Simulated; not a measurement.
# Y4C2O6, a composed functional: a self-consistent calculation at fixed positions

Program: an electronic-structure code (development build), plane waves with its own PAW datasets. The cell is a known structure type with other elements put in, at an estimated volume. It was generated, and needn't be a real material.

## Input

Lengths are in Å, energies in eV and positions fractional. Keys for the starting density, mixing and convergence are left out.

```yaml
crystal:
  lattice:
    - [4.925798, 2.933031, 0.0]
    - [4.925798, -2.933031, 0.0]
    - [3.04784, 0.0, -6.633489]
  atoms:
    - { symbol: "Y", position: [0.6398, 0.7512, 0.1688] }
    - { symbol: "Y", position: [0.2488, 0.3602, 0.3312] }
    - { symbol: "Y", position: [0.3602, 0.2488, 0.8312] }
    - { symbol: "Y", position: [0.7512, 0.6398, 0.6688] }
    - { symbol: C, position: [0.0676, 0.9324, 0.75] }
    - { symbol: C, position: [0.9324, 0.0676, 0.25] }
    - { symbol: O, position: [0.3231, 0.6769, 0.75] }
    - { symbol: O, position: [0.6769, 0.3231, 0.25] }
    - { symbol: O, position: [0.0834, 0.2102, 0.6864] }
    - { symbol: O, position: [0.7898, 0.9166, 0.8136] }
    - { symbol: O, position: [0.9166, 0.7898, 0.3136] }
    - { symbol: O, position: [0.2102, 0.0834, 0.1864] }
kpoints:
  mp_grid: { grid: [4, 4, 3], shift: [0.5, 0.5, 0.0] }
magnetization:
  spin_polarized: false
scf:
  occupations: { method: fermi_dirac }
  lower_state_search: "off"
hamiltonian:
  pseudopotentials: { kind: paw }
  xc: { exchange: r2scan, correlation: pbe }
basis:
  ecutwfc: 500
```

## Result

- Free energy: -19348.5933 eV per cell, -1612.3828 eV per atom (its zero depends on the PAW datasets)
- Energy extrapolated to zero smearing: -19348.4443 eV per cell
- Valence electrons: 88
- k-points at the start of the run: 16
- Spin: not polarised

Electrons near each atom are the smooth valence density's integral over a sphere (radii in Å: Y 1.40, C 1.06, O 0.95). The spheres may overlap, only waves up to 11 Å⁻¹ are summed, and the values aren't ionic charges.

| Atom | Electrons |
|---|---|
| Y 1 | 9.00 |
| Y 2 | 9.00 |
| Y 3 | 9.00 |
| Y 4 | 9.00 |
| C 5 | 4.14 |
| C 6 | 4.14 |
| O 7 | 5.77 |
| O 8 | 5.77 |
| O 9 | 5.78 |
| O 10 | 5.78 |
| O 11 | 5.78 |
| O 12 | 5.78 |

Long-wave Fourier components of the smooth valence density, as its integral over the cell times exp(-iG·r), in electrons:

| h k l | d, Å | Re | Im |
|---|---|---|---|
| 0 1 0 | 4.907 | 2.89 | 0.00 |
| 1 0 0 | 4.907 | 2.89 | 0.00 |
| 1 1 0 | 4.476 | -12.1 | 0.00 |
| 0 1 1 | 4.463 | 2.91 | 0.00 |
| 1 0 1 | 4.463 | -2.91 | 0.00 |
| 0 1 -1 | 3.573 | 10.5 | 0.00 |
| 1 0 -1 | 3.573 | -10.5 | 0.00 |
| 1 1 2 | 3.439 | -27.1 | 0.00 |
| 0 0 2 | 3.317 | -39.1 | 0.00 |
| 0 1 2 | 3.096 | 3.48 | 0.00 |
| 1 0 2 | 3.096 | 3.48 | 0.00 |
| 1 -1 0 | 2.933 | 25.6 | 0.00 |
| 1 2 1 | 2.864 | -21.4 | 0.00 |
| 2 1 1 | 2.864 | 21.4 | 0.00 |

This state isn't known to be the ground state.
